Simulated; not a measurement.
# YSbNi, a composed functional: a self-consistent calculation at fixed positions

Program: an electronic-structure code (development build), plane waves with its own PAW datasets. The cell is strained, with displaced atoms. It was generated, and needn't be a real material.

## Input

Lengths are in Å, energies in eV and positions fractional. Keys for the starting density, mixing and convergence are left out.

```yaml
crystal:
  lattice:
    - [0.092756, 3.24556, 3.250643]
    - [3.189576, 0.105066, 3.238333]
    - [3.232172, 3.275845, 0.062471]
  atoms:
    - { symbol: "Y", position: [0.500088, 0.499573, 0.541039] }
    - { symbol: Sb, position: [0.972476, 0.029434, 0.997593] }
    - { symbol: Ni, position: [0.188421, 0.160519, 0.35451], spin: 2.0 }
kpoints:
  mp_grid: { grid: [3, 3, 3], shift: [0, 0, 0] }
magnetization:
  spin_polarized: true
scf:
  occupations: { method: fermi_dirac }
hamiltonian:
  pseudopotentials: { kind: paw }
  xc: { preset: r2scan0, exx: 0.304 }
basis:
  ecutwfc: 500
```

## Result

The hybrid ran on the mesh above. Its free energy and density were then corrected to a 5×5×5 mesh, by adding the change that an r2SCAN run showed between the two meshes.

- Free energy: -16202.3983 eV per cell, -5400.7994 eV per atom (its zero depends on the PAW datasets)
- Valence electrons: 44
- k-points at the start of the run: 14
- Spin: collinear, with every site's spin moment under 0.01 μB

Electrons near each atom are the smooth valence density's integral over a sphere (radii in Å: Y 1.40, Sb 1.40, Ni 1.38). The spheres may overlap, only waves up to 11 Å⁻¹ are summed, and the values aren't ionic charges.

| Atom | Electrons |
|---|---|
| Y 1 | 8.96 |
| Sb 2 | 13.35 |
| Ni 3 | 17.98 |

Long-wave Fourier components of the smooth valence density, as the integral over the cell of the density times exp(-iG·r), in electrons:

| h k l | d, Å | Re | Im |
|---|---|---|---|
| 1 1 1 | 3.789 | -0.16 | 16.2 |
| 0 0 1 | 3.693 | -4.98 | -10.1 |
| 1 0 0 | 3.645 | 9.50 | -12.0 |
| 0 1 0 | 3.627 | 11.8 | -14.5 |
| 1 1 0 | 3.212 | 6.83 | -11.7 |
| 1 0 1 | 3.205 | 0.96 | 4.14 |
| 0 1 1 | 3.162 | 0.45 | -1.64 |
| 1 1 2 | 2.300 | 21.1 | -5.91 |
| 2 1 1 | 2.295 | 19.3 | 7.68 |
| 1 2 1 | 2.271 | 17.7 | 6.72 |
| 0 1 -1 | 2.244 | 13.8 | 10.4 |
| 1 0 -1 | 2.237 | 15.7 | 11.9 |
| 1 -1 0 | 2.205 | 20.6 | 0.25 |
| 2 1 2 | 1.969 | 3.38 | -7.93 |

This state isn't known to be the ground state.
